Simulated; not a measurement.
# H6O4Li2, r2SCAN: a self-consistent calculation at fixed positions

Program: an electronic-structure code (development build), plane waves with its own PAW datasets. The cell is a crystal's, with a point defect. It was generated, and needn't be a real material.

## Input

Lengths are in Å, energies in eV and positions fractional. Keys for the starting density, mixing and convergence are left out.

```yaml
crystal:
  lattice:
    - [3.768065, 4.214432, -0.000967]
    - [3.629685, -4.090963, -0.083811]
    - [1.145303, -0.011466, -3.004065]
  atoms:
    - { symbol: H, position: [0.239919, 0.004975, 0.976745] }
    - { symbol: H, position: [0.023989, 0.764004, 0.030009] }
    - { symbol: H, position: [0.772488, 0.00434, 0.974784] }
    - { symbol: H, position: [0.986729, 0.235401, 0.02091] }
    - { symbol: O, position: [0.20007, 0.767527, 0.02898] }
    - { symbol: H, position: [0.808983, 0.206973, 0.011963] }
    - { symbol: Li, position: [0.346215, 0.656067, 0.521668] }
    - { symbol: Li, position: [0.654096, 0.341272, 0.469224] }
    - { symbol: O, position: [0.222988, 0.236295, 0.358822] }
    - { symbol: H, position: [0.776993, 0.786293, 0.598657] }
    - { symbol: O, position: [0.28579, 0.301934, 0.628771] }
    - { symbol: O, position: [0.74326, 0.714786, 0.397298] }
kpoints:
  mp_grid: { grid: [4, 4, 6], shift: [0.0, 0.0, 0.0] }
magnetization:
  spin_polarized: false
scf:
  occupations: { method: tetrahedron }
  lower_state_search: "off"
hamiltonian:
  pseudopotentials: { kind: paw }
  xc: r2scan
total_charge: -2
basis:
  ecutwfc: 500
```

## Result

- Free energy: -2764.7804 eV per cell, -230.3984 eV per atom (its zero depends on the PAW datasets)
- Valence electrons: 38
- k-points at the start of the run: 52
- Spin: not polarised

Electrons near each atom are the smooth valence density's integral over a sphere (radii in Å: H 0.66, O 0.95, Li 1.40). The spheres may overlap, only waves up to 11 Å⁻¹ are summed, and the values aren't ionic charges.

| Atom | Electrons |
|---|---|
| H 1 | 0.62 |
| H 2 | 1.02 |
| H 3 | 0.68 |
| H 4 | 0.66 |
| O 5 | 5.95 |
| H 6 | 0.72 |
| Li 7 | 3.83 |
| Li 8 | 3.20 |
| O 9 | 6.57 |
| H 10 | 1.34 |
| O 11 | 6.58 |
| O 12 | 6.01 |

Long-wave Fourier components of the smooth valence density, as its integral over the cell times exp(-iG·r), in electrons:

| h k l | d, Å | Re | Im |
|---|---|---|---|
| 1 0 0 | 5.399 | 0.71 | -8.76 |
| 0 1 0 | 5.199 | -2.22 | -0.08 |
| 1 -1 0 | 4.150 | 9.16 | -1.14 |
| 1 1 0 | 3.439 | -4.24 | 1.23 |
| 0 1 1 | 2.995 | 7.68 | 4.52 |
| 0 0 1 | 2.990 | -6.02 | -3.56 |
| 1 0 1 | 2.987 | 6.98 | -3.58 |
| 1 1 1 | 2.829 | 6.80 | 2.82 |
| 2 0 0 | 2.700 | -17.5 | -1.69 |
| 2 -1 0 | 2.602 | -0.22 | -0.37 |
| 0 2 0 | 2.599 | -16.9 | 0.66 |
| 1 -2 0 | 2.534 | -3.20 | 6.54 |
| 1 -1 -1 | 2.450 | -9.77 | 0.71 |
| 1 -1 1 | 2.403 | -12.2 | -2.32 |

This state isn't known to be the ground state.
